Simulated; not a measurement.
# O6Nb2Co2, r2SCAN: a self-consistent calculation at fixed positions

Program: an electronic-structure code (development build), plane waves with its own PAW datasets. The cell is a slab in vacuum. It was generated, and needn't be a real material.

## Input

Lengths are in Å, energies in eV and positions fractional. Keys for the starting density, mixing and convergence are left out.

```yaml
crystal:
  lattice:
    - [5.50144, 0.0, 0.0]
    - [2.266279, -4.634162, 0.0]
    - [0.0, 0.0, 17.179004]
  atoms:
    - { symbol: O, position: [0.586845, 0.587681, 0.068768], spin: 0.0 }
    - { symbol: O, position: [0.621258, 0.099543, 0.021213], spin: 0.0 }
    - { symbol: O, position: [0.452851, 0.248427, 0.165313], spin: 0.0 }
    - { symbol: O, position: [0.250937, 0.184523, 0.070845], spin: 0.0 }
    - { symbol: O, position: [0.20909, 0.666056, 0.130875], spin: 0.0 }
    - { symbol: O, position: [0.114461, 0.137341, 0.224429], spin: 0.0 }
    - { symbol: Nb, position: [0.19658, 0.487168, 0.235332], spin: 1.0 }
    - { symbol: Nb, position: [0.361715, 0.88742, 0.156377], spin: 1.0 }
    - { symbol: Co, position: [0.024105, 0.577125, 0.02905], spin: 3.0 }
    - { symbol: Co, position: [0.795945, 0.187404, 0.11111], spin: 3.0 }
kpoints:
  mp_grid: { grid: [4, 4, 1], shift: [0.5, 0.0, 0.0] }
magnetization:
  spin_polarized: true
scf:
  occupations: { method: fermi_dirac }
hamiltonian:
  pseudopotentials: { kind: paw }
  xc: r2scan
basis:
  ecutwfc: 500
```

## Result

- Free energy: -22789.8402 eV per cell, -2278.9840 eV per atom (its zero depends on the PAW datasets)
- Energy extrapolated to zero smearing: -22789.7930 eV per cell
- Valence electrons: 96
- k-points at the start of the run: 8
- Spin: collinear
- Total spin moment of the cell: about 4.0 μB

Electrons near each atom are the smooth valence density's integral over a sphere (radii in Å: O 0.95, Nb 1.40, Co 1.39). The spheres may overlap, only waves up to 11 Å⁻¹ are summed, and the values aren't ionic charges. The spin moments are the program's own, from other spheres that don't overlap.

| Atom | Electrons | Spin moment, μB |
|---|---|---|
| O 1 | 5.59 | 0.25 |
| O 2 | 5.35 | 0.94 |
| O 3 | 5.82 | 0.07 |
| O 4 | 5.62 | 0.23 |
| O 5 | 5.92 | 0.03 |
| O 6 | 5.81 | 0.01 |
| Nb 7 | 11.70 | -0.66 |
| Nb 8 | 12.42 | -0.11 |
| Co 9 | 15.83 | 2.34 |
| Co 10 | 16.37 | 2.40 |

Long-wave Fourier components of the smooth valence density, as its integral over the cell times exp(-iG·r), in electrons:

| h k l | d, Å | Re | Im |
|---|---|---|---|
| 0 0 1 | 17.179 | 62.4 | -58.2 |
| 0 0 2 | 8.589 | 6.29 | -58.0 |
| 0 0 3 | 5.726 | -12.2 | -24.9 |
| 1 0 0 | 4.942 | 7.07 | -13.9 |
| 1 0 1 | 4.750 | -10.7 | -1.10 |
| 1 0 -1 | 4.750 | 20.8 | 1.63 |
| 0 1 0 | 4.634 | -6.74 | -11.6 |
| 1 1 0 | 4.511 | -1.99 | 11.0 |
| 0 1 1 | 4.474 | -14.2 | -4.47 |
| 0 1 -1 | 4.474 | 5.33 | -6.68 |
| 1 1 1 | 4.363 | 0.71 | 4.60 |
| 1 1 -1 | 4.363 | -4.98 | 12.1 |
| 0 0 4 | 4.295 | -1.73 | -9.41 |
| 1 0 2 | 4.284 | 1.37 | 19.6 |

This state isn't known to be the ground state.
